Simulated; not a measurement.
# TaRbO3, r2SCAN with spin-orbit coupling: a self-consistent calculation at fixed positions

Program: an electronic-structure code (development build), plane waves with its own PAW datasets. The cell is a known structure type with other elements put in, at an estimated volume. It was generated, and needn't be a real material.

## Input

Lengths are in Å, energies in eV and positions fractional. Keys for the starting density, mixing and convergence are left out.

```yaml
crystal:
  lattice:
    - [4.350917, 0.0, 0.0]
    - [0.0, 4.350917, 0.0]
    - [0.0, 0.0, 4.350917]
  atoms:
    - { symbol: Ta, position: [0.5, 0.5, 0.5] }
    - { symbol: Rb, position: [0.0, 0.0, 0.0] }
    - { symbol: O, position: [0.5, 0.5, 0.0] }
    - { symbol: O, position: [0.0, 0.5, 0.5] }
    - { symbol: O, position: [0.5, 0.0, 0.5] }
kpoints:
  mp_grid: { grid: [4, 4, 4], shift: [0.5, 0.5, 0.5] }
magnetization:
  noncollinear: true
  spin_orbit: true
scf:
  occupations: { method: fermi_dirac, width: 0.1446 }
hamiltonian:
  pseudopotentials: { kind: paw_fr }
  xc: r2scan
basis:
  ecutwfc: 500
```

## Result

- Free energy: -14904.5724 eV per cell, -2980.9145 eV per atom (its zero depends on the PAW datasets)
- Energy extrapolated to zero smearing: -14904.5722 eV per cell
- Valence electrons: 40
- k-points at the start of the run: 4
- Spin: spinor wavefunctions, with every site's spin moment under 0.01 μB

Electrons near each atom are the smooth valence density's integral over a sphere (radii in Å: Ta 1.40, Rb 1.40, O 0.95). The spheres may overlap, only waves up to 11 Å⁻¹ are summed, and the values aren't ionic charges.

| Atom | Electrons |
|---|---|
| Ta 1 | 10.73 |
| Rb 2 | 7.49 |
| O 3 | 5.62 |
| O 4 | 5.62 |
| O 5 | 5.62 |

Long-wave Fourier components of the smooth valence density, as the integral over the cell of the density times exp(-iG·r), in electrons:

| h k l | d, Å | Re | Im |
|---|---|---|---|
| 0 0 1 | 4.351 | -8.00 | 0.00 |
| 0 1 0 | 4.351 | -8.00 | 0.00 |
| 1 0 0 | 4.351 | -8.00 | 0.00 |
| 0 1 1 | 3.077 | 6.16 | 0.00 |
| 0 1 -1 | 3.077 | 6.16 | 0.00 |
| 1 0 1 | 3.077 | 6.16 | 0.00 |
| 1 0 -1 | 3.077 | 6.16 | 0.00 |
| 1 1 0 | 3.077 | 6.16 | 0.00 |
| 1 -1 0 | 3.077 | 6.16 | 0.00 |
| 1 1 1 | 2.512 | 9.86 | 0.00 |
| 1 1 -1 | 2.512 | 9.86 | 0.00 |
| 1 -1 1 | 2.512 | 9.86 | 0.00 |
| 1 -1 -1 | 2.512 | 9.86 | 0.00 |
| 0 0 2 | 2.175 | 16.5 | 0.00 |

This state isn't known to be the ground state.
